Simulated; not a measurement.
# Zr8O16, PBE +U: a self-consistent calculation at fixed positions

Program: an electronic-structure code (development build), plane waves with its own PAW datasets. The cell is a crystal's, with a point defect. It was generated, and needn't be a real material.

## Input

Lengths are in Å, energies in eV and positions fractional. Keys for the starting density, mixing and convergence are left out.

```yaml
crystal:
  lattice:
    - [0.0, 5.16621141, 5.16621141]
    - [5.16621141, 0.0, 5.16621141]
    - [5.16621141, 5.16621141, 0.0]
  atoms:
    - { symbol: Zr, position: [0.007055595, 0.007055595, 0.007055595] }
    - { symbol: Zr, position: [0.007055595, 0.007055595, 0.478833215] }
    - { symbol: Zr, position: [0.007055595, 0.478833215, 0.007055595] }
    - { symbol: Zr, position: [0.0, 0.5, 0.5] }
    - { symbol: Zr, position: [0.478833215, 0.007055595, 0.007055595] }
    - { symbol: Zr, position: [0.5, 0.0, 0.5] }
    - { symbol: Zr, position: [0.5, 0.5, 0.0] }
    - { symbol: Zr, position: [0.5, 0.5, 0.5] }
    - { symbol: O, position: [0.125, 0.125, 0.125] }
    - { symbol: O, position: [0.125, 0.125, 0.625] }
    - { symbol: O, position: [0.125, 0.625, 0.125] }
    - { symbol: O, position: [0.125, 0.625, 0.625] }
    - { symbol: O, position: [0.625, 0.125, 0.125] }
    - { symbol: O, position: [0.625, 0.125, 0.625] }
    - { symbol: O, position: [0.625, 0.625, 0.125] }
    - { symbol: O, position: [0.625, 0.625, 0.625] }
    - { symbol: O, position: [0.375, 0.375, 0.375] }
    - { symbol: O, position: [0.375, 0.375, 0.875] }
    - { symbol: O, position: [0.375, 0.875, 0.375] }
    - { symbol: O, position: [0.375, 0.875, 0.875] }
    - { symbol: O, position: [0.875, 0.375, 0.375] }
    - { symbol: O, position: [0.875, 0.375, 0.875] }
    - { symbol: O, position: [0.875, 0.875, 0.375] }
    - { symbol: O, position: [0.875, 0.875, 0.875], spin: 1.0 }
kpoints:
  mp_grid: { grid: [3, 3, 3], shift: [0.0, 0.0, 0.0] }
magnetization:
  spin_polarized: true
scf:
  occupations: { method: fermi_dirac }
hamiltonian:
  pseudopotentials: { kind: paw }
  xc: pbe
  hubbard:
    projectors: all-electron-ortho-atomic
    sites: [{ species: O, l: p, u_eff: 6.09 }]
basis:
  ecutwfc: 420
total_charge: 1
```

## Result

- Free energy: -42561.2785 eV per cell, -1773.3866 eV per atom (its zero depends on the PAW datasets)
- Energy extrapolated to zero smearing: -42561.2784 eV per cell
- Valence electrons: 191
- k-points at the start of the run: 14 (the crystal's symmetry wasn't imposed)
- Spin: collinear
- Total spin moment of the cell: about 1.0 μB

Electrons near each atom are the smooth valence density's integral over a sphere (radii in Å: Zr 1.40, O 0.95). The spheres may overlap, only waves up to 11 Å⁻¹ are summed, and the values aren't ionic charges. The spin moments are the program's own, from other spheres that don't overlap.

| Atom | Electrons | Spin moment, μB |
|---|---|---|
| Zr 1 | 9.89 | 0.00 |
| Zr 2 | 9.89 | 0.00 |
| Zr 3 | 9.89 | 0.00 |
| Zr 4 | 9.84 | 0.00 |
| Zr 5 | 9.89 | 0.00 |
| Zr 6 | 9.84 | 0.00 |
| Zr 7 | 9.84 | 0.00 |
| Zr 8 | 9.84 | 0.00 |
| O 9 | 5.95 | 0.01 |
| O 10 | 5.82 | 0.00 |
| O 11 | 5.81 | 0.08 |
| O 12 | 5.82 | 0.00 |
| O 13 | 5.82 | 0.00 |
| O 14 | 5.81 | 0.08 |
| O 15 | 5.82 | 0.00 |
| O 16 | 5.84 | 0.00 |
| O 17 | 5.83 | 0.01 |
| O 18 | 5.85 | 0.00 |
| O 19 | 5.85 | 0.00 |
| O 20 | 5.85 | 0.00 |
| O 21 | 5.85 | 0.00 |
| O 22 | 5.85 | 0.00 |
| O 23 | 5.85 | 0.00 |
| O 24 | 5.55 | 0.79 |

Long-wave Fourier components of the smooth valence density, as its integral over the cell times exp(-iG·r), in electrons:

| h k l | d, Å | Re | Im |
|---|---|---|---|
| 0 0 1 | 5.965 | -0.13 | -2.56 |
| 0 1 0 | 5.965 | -0.13 | -2.56 |
| 1 0 0 | 5.965 | -0.13 | -2.56 |
| 1 1 1 | 5.965 | 0.13 | -2.56 |
| 0 1 1 | 5.166 | 0.00 | -3.24 |
| 1 0 1 | 5.166 | 0.00 | -3.11 |
| 1 1 0 | 5.166 | 0.00 | -3.24 |
| 1 2 1 | 3.653 | 0.15 | 0.00 |
| 1 0 -1 | 3.653 | -0.15 | 0.00 |
| 1 2 2 | 3.115 | -0.03 | 0.71 |
| 2 1 2 | 3.115 | -0.11 | 0.63 |
| 0 1 2 | 3.115 | -0.03 | -0.71 |
| 0 2 1 | 3.115 | -0.03 | -0.71 |
| 1 0 2 | 3.115 | -0.11 | -0.63 |

This state isn't known to be the ground state.
